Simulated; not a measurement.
# Ni2Cs2F6, a composed functional: a self-consistent calculation at fixed positions

Program: an electronic-structure code (development build), plane waves with its own PAW datasets. The cell matches entry 1527099 of the Crystallography Open Database, at 0.996 times its volume per atom.

## Input

Lengths are in Å, energies in eV and positions fractional. Keys for the starting density, mixing and convergence are left out.

```yaml
crystal:
  lattice:
    - [6.22712082, 0.0, 0.0]
    - [-3.11356041, 5.39284041, 0.0]
    - [0.0, 0.0, 5.21756034]
  atoms:
    - { symbol: Ni, position: [0.0, 0.0, 0.0] }
    - { symbol: Ni, position: [0.0, 0.0, 0.5] }
    - { symbol: Cs, position: [0.3333, 0.6667, 0.75] }
    - { symbol: Cs, position: [0.6666, 0.3333, 0.25] }
    - { symbol: F, position: [0.8569, 0.7138, 0.25] }
    - { symbol: F, position: [0.1431, 0.8569, 0.75] }
    - { symbol: F, position: [0.2862, 0.1431, 0.25] }
    - { symbol: F, position: [0.1431, 0.2862, 0.75] }
    - { symbol: F, position: [0.8569, 0.1431, 0.25] }
    - { symbol: F, position: [0.7138, 0.8569, 0.75] }
kpoints:
  mp_grid: { grid: [4, 4, 4], shift: [0.0, 0.0, 0.0] }
magnetization:
  spin_polarized: false
scf:
  occupations: { method: fermi_dirac }
  lower_state_search: "off"
hamiltonian:
  pseudopotentials: { kind: paw }
  xc: { exchange: b88, correlation: lyp }
basis:
  ecutwfc: 420
```

## Result

- Free energy: -27931.9833 eV per cell, -2793.1983 eV per atom (its zero depends on the PAW datasets)
- Energy extrapolated to zero smearing: -27931.7801 eV per cell
- Valence electrons: 96
- k-points at the start of the run: 21
- Spin: not polarised

Electrons near each atom are the smooth valence density's integral over a sphere (radii in Å: Ni 1.38, Cs 1.40, F 0.96). The spheres may overlap, only waves up to 11 Å⁻¹ are summed, and the values aren't ionic charges.

| Atom | Electrons |
|---|---|
| Ni 1 | 17.79 |
| Ni 2 | 17.79 |
| Cs 3 | 7.20 |
| Cs 4 | 7.20 |
| F 5 | 6.80 |
| F 6 | 6.80 |
| F 7 | 6.80 |
| F 8 | 6.80 |
| F 9 | 6.80 |
| F 10 | 6.80 |

Long-wave Fourier components of the smooth valence density, as its integral over the cell times exp(-iG·r), in electrons:

| h k l | d, Å | Re | Im |
|---|---|---|---|
| 1 0 0 | 5.393 | 39.4 | 0.00 |
| 1 -1 0 | 5.393 | 39.4 | 0.00 |
| 0 1 0 | 5.393 | 39.4 | 0.00 |
| 1 0 1 | 3.750 | 14.8 | 0.00 |
| 1 0 -1 | 3.750 | -14.8 | 0.00 |
| 1 -1 1 | 3.750 | -14.8 | 0.00 |
| 1 -1 -1 | 3.750 | 14.8 | 0.00 |
| 0 1 1 | 3.750 | -14.8 | 0.00 |
| 0 1 -1 | 3.750 | 14.8 | 0.00 |
| 2 -1 0 | 3.114 | 25.0 | 0.00 |
| 1 1 0 | 3.114 | 25.0 | 0.00 |
| 1 -2 0 | 3.114 | 25.0 | 0.00 |
| 2 0 0 | 2.696 | 9.48 | 0.00 |
| 2 -2 0 | 2.696 | 9.48 | 0.00 |

This state isn't known to be the ground state.
